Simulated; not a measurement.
# Sb2Te2Se, PBEsol: a self-consistent calculation at fixed positions

Program: an electronic-structure code (development build), plane waves with its own PAW datasets. The cell is a slab in vacuum. It was generated, and needn't be a real material.

## Input

Lengths are in Å, energies in eV and positions fractional. Keys for the starting density, mixing and convergence are left out.

```yaml
crystal:
  lattice:
    - [4.331939, 0.0, 0.0]
    - [2.356199, -3.653496, 0.0]
    - [0.0, 0.0, 24.34385488]
  atoms:
    - { symbol: Sb, position: [0.54173, 0.852724, 0.66995026] }
    - { symbol: Sb, position: [0.645489, 0.686815, 0.40047185] }
    - { symbol: Te, position: [0.975977, 0.069827, 0.59523856] }
    - { symbol: Te, position: [0.291937, 0.406061, 0.48450265] }
    - { symbol: Se, position: [0.004942, 0.064837, 0.33004974] }
kpoints:
  mp_grid: { grid: [5, 5, 1], shift: [0.0, 0.0, 0.0] }
magnetization:
  spin_polarized: false
scf:
  occupations: { method: fermi_dirac }
hamiltonian:
  pseudopotentials: { kind: paw }
  xc: pbesol
basis:
  ecutwfc: 420
```

## Result

- Free energy: -32042.3536 eV per cell, -6408.4707 eV per atom (its zero depends on the PAW datasets)
- Energy extrapolated to zero smearing: -32042.3023 eV per cell
- Valence electrons: 78
- k-points at the start of the run: 13
- Spin: not polarised

Electrons near each atom are the smooth valence density's integral over a sphere (radii in Å: Sb 1.40, Te 1.40, Se 1.40). The spheres may overlap, only waves up to 11 Å⁻¹ are summed, and the values aren't ionic charges.

| Atom | Electrons |
|---|---|
| Sb 1 | 12.92 |
| Sb 2 | 12.79 |
| Te 3 | 13.92 |
| Te 4 | 13.95 |
| Se 5 | 14.75 |

Long-wave Fourier components of the smooth valence density, as the integral over the cell of the density times exp(-iG·r), in electrons:

| h k l | d, Å | Re | Im |
|---|---|---|---|
| 0 0 1 | 24.344 | -55.7 | -2.27 |
| 0 0 2 | 12.172 | 9.21 | 3.31 |
| 0 0 3 | 8.115 | 21.9 | -2.86 |
| 0 0 4 | 6.086 | -19.1 | 2.12 |
| 0 0 5 | 4.869 | -1.89 | -2.89 |
| 0 0 6 | 4.057 | 13.9 | 5.54 |
| 1 1 0 | 3.811 | 4.89 | -13.3 |
| 1 1 1 | 3.765 | -3.91 | -2.59 |
| 1 1 -1 | 3.765 | -1.09 | 12.6 |
| 0 1 0 | 3.654 | 14.1 | 1.98 |
| 1 0 0 | 3.640 | 4.00 | 1.44 |
| 1 1 2 | 3.636 | -0.25 | 13.2 |
| 1 1 -2 | 3.636 | -5.26 | 11.3 |
| 0 1 1 | 3.613 | -8.09 | 4.86 |

This state isn't known to be the ground state.
